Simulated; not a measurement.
# In2Ga2H2Sn2Si3O6, PBE: a self-consistent calculation at fixed positions

Program: an electronic-structure code (development build), plane waves with its own PAW datasets. The cell is a stack of two films. It was generated, and needn't be a real material.

## Input

Lengths are in Å, energies in eV and positions fractional. Keys for the starting density, mixing and convergence are left out.

```yaml
crystal:
  lattice:
    - [6.210036, -0.004072, 0.001794]
    - [-0.725953, -4.667362, -0.013914]
    - [0.003306, 0.033774, 11.528828]
  atoms:
    - { symbol: In, position: [0.15769, 0.674466, 0.156845] }
    - { symbol: In, position: [0.50105, 0.381595, 0.421014] }
    - { symbol: Ga, position: [0.743295, 0.965911, 0.174432] }
    - { symbol: Ga, position: [0.081065, 0.668086, 0.449292] }
    - { symbol: H, position: [0.957418, 0.073126, 0.092562] }
    - { symbol: H, position: [0.312208, 0.751596, 0.366506] }
    - { symbol: Sn, position: [0.55263, 0.374865, 0.122833] }
    - { symbol: Sn, position: [0.909744, 0.058873, 0.391728] }
    - { symbol: Si, position: [0.402414, 0.955384, 0.734791] }
    - { symbol: Si, position: [0.713076, 0.161261, 0.94053] }
    - { symbol: Si, position: [0.060721, 0.466228, 0.766997] }
    - { symbol: O, position: [0.29346, 0.265377, 0.72253] }
    - { symbol: O, position: [0.615859, 0.969282, 0.8375] }
    - { symbol: O, position: [0.954496, 0.355592, 0.883567] }
    - { symbol: O, position: [0.840775, 0.470414, 0.670413] }
    - { symbol: O, position: [0.50333, 0.843409, 0.622087] }
    - { symbol: O, position: [0.180324, 0.784064, 0.779848] }
kpoints:
  mp_grid: { grid: [3, 4, 2], shift: [0.5, 0.5, 0.0] }
magnetization:
  spin_polarized: false
scf:
  occupations: { method: fermi_dirac }
  lower_state_search: "off"
hamiltonian:
  pseudopotentials: { kind: paw }
  xc: pbe
basis:
  ecutwfc: 420
```

## Result

- Free energy: -36152.0107 eV per cell, -2126.5889 eV per atom (its zero depends on the PAW datasets)
- Energy extrapolated to zero smearing: -36151.9291 eV per cell
- Valence electrons: 130
- k-points at the start of the run: 12
- Spin: not polarised

Electrons near each atom are the smooth valence density's integral over a sphere (radii in Å: In 1.40, Ga 1.40, H 0.66, Sn 1.40, Si 1.40, O 0.95). The spheres may overlap, only waves up to 11 Å⁻¹ are summed, and the values aren't ionic charges.

| Atom | Electrons |
|---|---|
| In 1 | 11.28 |
| In 2 | 11.20 |
| Ga 3 | 12.20 |
| Ga 4 | 11.97 |
| H 5 | 0.64 |
| H 6 | 0.63 |
| Sn 7 | 12.32 |
| Sn 8 | 12.25 |
| Si 9 | 6.82 |
| Si 10 | 4.87 |
| Si 11 | 6.41 |
| O 12 | 5.75 |
| O 13 | 5.89 |
| O 14 | 5.91 |
| O 15 | 5.51 |
| O 16 | 5.71 |
| O 17 | 6.04 |

Long-wave Fourier components of the smooth valence density, as its integral over the cell times exp(-iG·r), in electrons:

| h k l | d, Å | Re | Im |
|---|---|---|---|
| 0 0 1 | 11.529 | -7.11 | -11.7 |
| 1 0 0 | 6.137 | 3.06 | 6.38 |
| 0 0 2 | 5.764 | -11.5 | -1.79 |
| 1 0 -1 | 5.418 | -16.7 | 8.58 |
| 1 0 1 | 5.416 | 3.84 | 5.53 |
| 0 1 0 | 4.668 | -2.02 | 1.32 |
| 0 1 -1 | 4.335 | 0.71 | -4.28 |
| 0 1 1 | 4.318 | 4.83 | -6.95 |
| 1 0 -2 | 4.202 | 0.24 | -13.7 |
| 1 0 2 | 4.201 | 2.94 | 19.1 |
| 1 -1 0 | 4.024 | -16.6 | 2.08 |
| 0 0 3 | 3.843 | -25.9 | -36.8 |
| 1 -1 1 | 3.805 | -4.98 | -7.96 |
| 1 -1 -1 | 3.793 | -7.20 | 18.8 |

This state isn't known to be the ground state.
